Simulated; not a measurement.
# Si2Se2Hf2, a composed functional: a self-consistent calculation at fixed positions

Program: an electronic-structure code (development build), plane waves with its own PAW datasets. The cell is a known structure type with other elements put in, at an estimated volume. It was generated, and needn't be a real material.

## Input

Lengths are in Å, energies in eV and positions fractional. Keys for the starting density, mixing and convergence are left out.

```yaml
crystal:
  lattice:
    - [3.602811, 0.0, 0.0]
    - [0.0, 3.602811, 0.0]
    - [0.0, 0.0, 8.188207]
  atoms:
    - { symbol: Si, position: [0.0, 0.0, 0.0] }
    - { symbol: Si, position: [0.5, 0.5, 0.0] }
    - { symbol: Se, position: [0.0, 0.5, 0.615] }
    - { symbol: Se, position: [0.5, 0.0, 0.385] }
    - { symbol: Hf, position: [0.0, 0.5, 0.269] }
    - { symbol: Hf, position: [0.5, 0.0, 0.731] }
kpoints:
  mp_grid: { grid: [5, 5, 3], shift: [0.5, 0.5, 0.0] }
magnetization:
  spin_polarized: false
scf:
  occupations: { method: gaussian, width: 0.0295 }
  lower_state_search: "off"
hamiltonian:
  pseudopotentials: { kind: paw }
  xc: { exchange: r2scan, correlation: pbe }
basis:
  ecutwfc: 500
```

## Result

- Free energy: -43702.0988 eV per cell, -7283.6831 eV per atom (its zero depends on the PAW datasets)
- Energy extrapolated to zero smearing: -43702.0983 eV per cell
- Valence electrons: 92
- k-points at the start of the run: 12
- Spin: not polarised

Electrons near each atom are the smooth valence density's integral over a sphere (radii in Å: Si 1.40, Se 1.40, Hf 1.40). The spheres may overlap, only waves up to 11 Å⁻¹ are summed, and the values aren't ionic charges.

| Atom | Electrons |
|---|---|
| Si 1 | 3.55 |
| Si 2 | 3.55 |
| Se 3 | 15.38 |
| Se 4 | 15.38 |
| Hf 5 | 23.98 |
| Hf 6 | 23.98 |

Long-wave Fourier components of the smooth valence density, as its integral over the cell times exp(-iG·r), in electrons:

| h k l | d, Å | Re | Im |
|---|---|---|---|
| 0 0 1 | 8.188 | -21.6 | 0.00 |
| 0 0 2 | 4.094 | -32.5 | 0.00 |
| 0 1 1 | 3.298 | 0.00 | 21.3 |
| 0 1 -1 | 3.298 | 0.00 | -21.3 |
| 1 0 1 | 3.298 | 0.00 | -21.3 |
| 1 0 -1 | 3.298 | 0.00 | 21.3 |
| 0 0 3 | 2.729 | 24.2 | 0.00 |
| 0 1 2 | 2.705 | 0.00 | 12.7 |
| 0 1 -2 | 2.705 | 0.00 | -12.7 |
| 1 0 2 | 2.705 | 0.00 | -12.7 |
| 1 0 -2 | 2.705 | 0.00 | 12.7 |
| 1 1 0 | 2.548 | -49.0 | 0.00 |
| 1 -1 0 | 2.548 | -49.0 | 0.00 |
| 1 1 1 | 2.433 | 18.5 | 0.00 |

This state isn't known to be the ground state.
